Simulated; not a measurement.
# ErBi, PBE: a self-consistent calculation at fixed positions

Program: an electronic-structure code (development build), plane waves with its own PAW datasets. The cell is a crystal's, with a point defect. It was generated, and needn't be a real material.

## Input

Lengths are in Å, energies in eV and positions fractional. Keys for the starting density, mixing and convergence are left out.

```yaml
crystal:
  lattice:
    - [-0.034566, 3.109604, 3.102573]
    - [3.090575, -0.050575, 3.118583]
    - [3.026464, 3.061503, 0.013535]
  atoms:
    - { symbol: Er, position: [0.98449, 0.913855, 0.938094] }
    - { symbol: Bi, position: [0.578567, 0.498893, 0.483762] }
kpoints:
  mp_grid: { grid: [5, 5, 5], shift: [0.5, 0.0, 0.0] }
magnetization:
  spin_polarized: false
scf:
  occupations: { method: fermi_dirac }
  lower_state_search: "off"
hamiltonian:
  pseudopotentials: { kind: paw }
  xc: pbe
basis:
  ecutwfc: 420
```

## Result

- Free energy: -24482.5028 eV per cell, -12241.2514 eV per atom (its zero depends on the PAW datasets)
- Energy extrapolated to zero smearing: -24482.2408 eV per cell
- Valence electrons: 37
- k-points at the start of the run: 63
- Spin: not polarised

Electrons near each atom are the smooth valence density's integral over a sphere (radii in Å: Er 1.40, Bi 1.40). The spheres may overlap, only waves up to 11 Å⁻¹ are summed, and the values aren't ionic charges.

| Atom | Electrons |
|---|---|
| Er 1 | 20.20 |
| Bi 2 | 13.20 |

Long-wave Fourier components of the smooth valence density, as its integral over the cell times exp(-iG·r), in electrons:

| h k l | d, Å | Re | Im |
|---|---|---|---|
| 0 1 0 | 3.626 | 4.35 | 8.29 |
| 1 0 0 | 3.601 | 7.72 | 6.07 |
| 1 1 1 | 3.548 | -0.46 | 17.3 |
| 0 0 1 | 3.527 | 5.53 | 5.11 |
| 1 0 1 | 3.110 | 20.7 | 3.79 |
| 1 1 0 | 3.104 | 19.1 | 4.99 |
| 0 1 1 | 3.075 | 16.9 | 12.7 |
| 1 -1 0 | 2.222 | 14.9 | -7.41 |
| 0 1 -1 | 2.197 | 16.2 | 1.24 |
| 2 1 1 | 2.196 | 8.16 | 6.34 |
| 1 2 1 | 2.195 | 4.75 | 9.48 |
| 1 0 -1 | 2.174 | 14.9 | -6.01 |
| 1 1 2 | 2.152 | 6.46 | 9.65 |
| 1 -1 1 | 1.891 | 6.10 | 0.85 |

This state isn't known to be the ground state.
